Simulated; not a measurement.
# Na7Cl8, r2SCAN: a self-consistent calculation at fixed positions

Program: an electronic-structure code (development build), plane waves with its own PAW datasets. The cell is a crystal's, with a point defect. It was generated, and needn't be a real material.

## Input

Lengths are in Å, energies in eV and positions fractional. Keys for the starting density, mixing and convergence are left out.

```yaml
crystal:
  lattice:
    - [0.0, 5.58815148, 5.58815148]
    - [5.58815148, 0.0, 5.58815148]
    - [5.58815148, 5.58815148, 0.0]
  atoms:
    - { symbol: Na, position: [0.0, 0.0, 0.5] }
    - { symbol: Na, position: [0.0, 0.5, 0.0] }
    - { symbol: Na, position: [0.0, 0.5, 0.5] }
    - { symbol: Na, position: [0.5, 0.0, 0.0] }
    - { symbol: Na, position: [0.5, 0.0, 0.5] }
    - { symbol: Na, position: [0.5, 0.5, 0.0] }
    - { symbol: Na, position: [0.5, 0.5, 0.5] }
    - { symbol: Cl, position: [0.25, 0.25, 0.25] }
    - { symbol: Cl, position: [0.251572878, 0.251572878, 0.748427122], spin: 0.1667 }
    - { symbol: Cl, position: [0.251572878, 0.748427122, 0.251572878], spin: 0.1667 }
    - { symbol: Cl, position: [0.251572878, 0.748427122, 0.748427122], spin: 0.1667 }
    - { symbol: Cl, position: [0.748427122, 0.251572878, 0.251572878], spin: 0.1667 }
    - { symbol: Cl, position: [0.748427122, 0.251572878, 0.748427122], spin: 0.1667 }
    - { symbol: Cl, position: [0.748427122, 0.748427122, 0.251572878], spin: 0.1667 }
    - { symbol: Cl, position: [0.75, 0.75, 0.75] }
kpoints:
  mp_grid: { grid: [3, 3, 3], shift: [0.0, 0.0, 0.0] }
magnetization:
  spin_polarized: true
scf:
  occupations: { method: fermi_dirac }
hamiltonian:
  pseudopotentials: { kind: paw }
  xc: r2scan
basis:
  ecutwfc: 500
```

## Result

- Free energy: -19116.6453 eV per cell, -1274.4430 eV per atom (its zero depends on the PAW datasets)
- Energy extrapolated to zero smearing: -19116.4909 eV per cell
- Valence electrons: 119
- k-points at the start of the run: 4
- Spin: collinear, with every site's spin moment under 0.01 μB

Electrons near each atom are the smooth valence density's integral over a sphere (radii in Å: Na 1.40, Cl 1.28). The spheres may overlap, only waves up to 11 Å⁻¹ are summed, and the values aren't ionic charges.

| Atom | Electrons |
|---|---|
| Na 1 | 8.26 |
| Na 2 | 8.26 |
| Na 3 | 8.26 |
| Na 4 | 8.26 |
| Na 5 | 8.26 |
| Na 6 | 8.26 |
| Na 7 | 8.29 |
| Cl 8 | 6.25 |
| Cl 9 | 6.20 |
| Cl 10 | 6.20 |
| Cl 11 | 6.20 |
| Cl 12 | 6.20 |
| Cl 13 | 6.20 |
| Cl 14 | 6.20 |
| Cl 15 | 6.25 |

Long-wave Fourier components of the smooth valence density, as its integral over the cell times exp(-iG·r), in electrons:

| h k l | d, Å | Re | Im |
|---|---|---|---|
| 0 0 1 | 6.453 | -8.47 | 0.00 |
| 0 1 0 | 6.453 | -8.47 | 0.00 |
| 1 0 0 | 6.453 | -8.47 | 0.00 |
| 1 1 1 | 6.453 | -8.47 | 0.00 |
| 0 1 1 | 5.588 | -7.88 | 0.00 |
| 1 0 1 | 5.588 | -7.88 | 0.00 |
| 1 1 0 | 5.588 | -7.88 | 0.00 |
| 0 1 -1 | 3.951 | -7.22 | 0.00 |
| 1 0 -1 | 3.951 | -7.22 | 0.00 |
| 1 1 2 | 3.951 | -7.22 | 0.00 |
| 1 -1 0 | 3.951 | -7.22 | 0.00 |
| 1 2 1 | 3.951 | -7.22 | 0.00 |
| 2 1 1 | 3.951 | -7.22 | 0.00 |
| 0 1 2 | 3.370 | -6.82 | 0.00 |

This state isn't known to be the ground state.
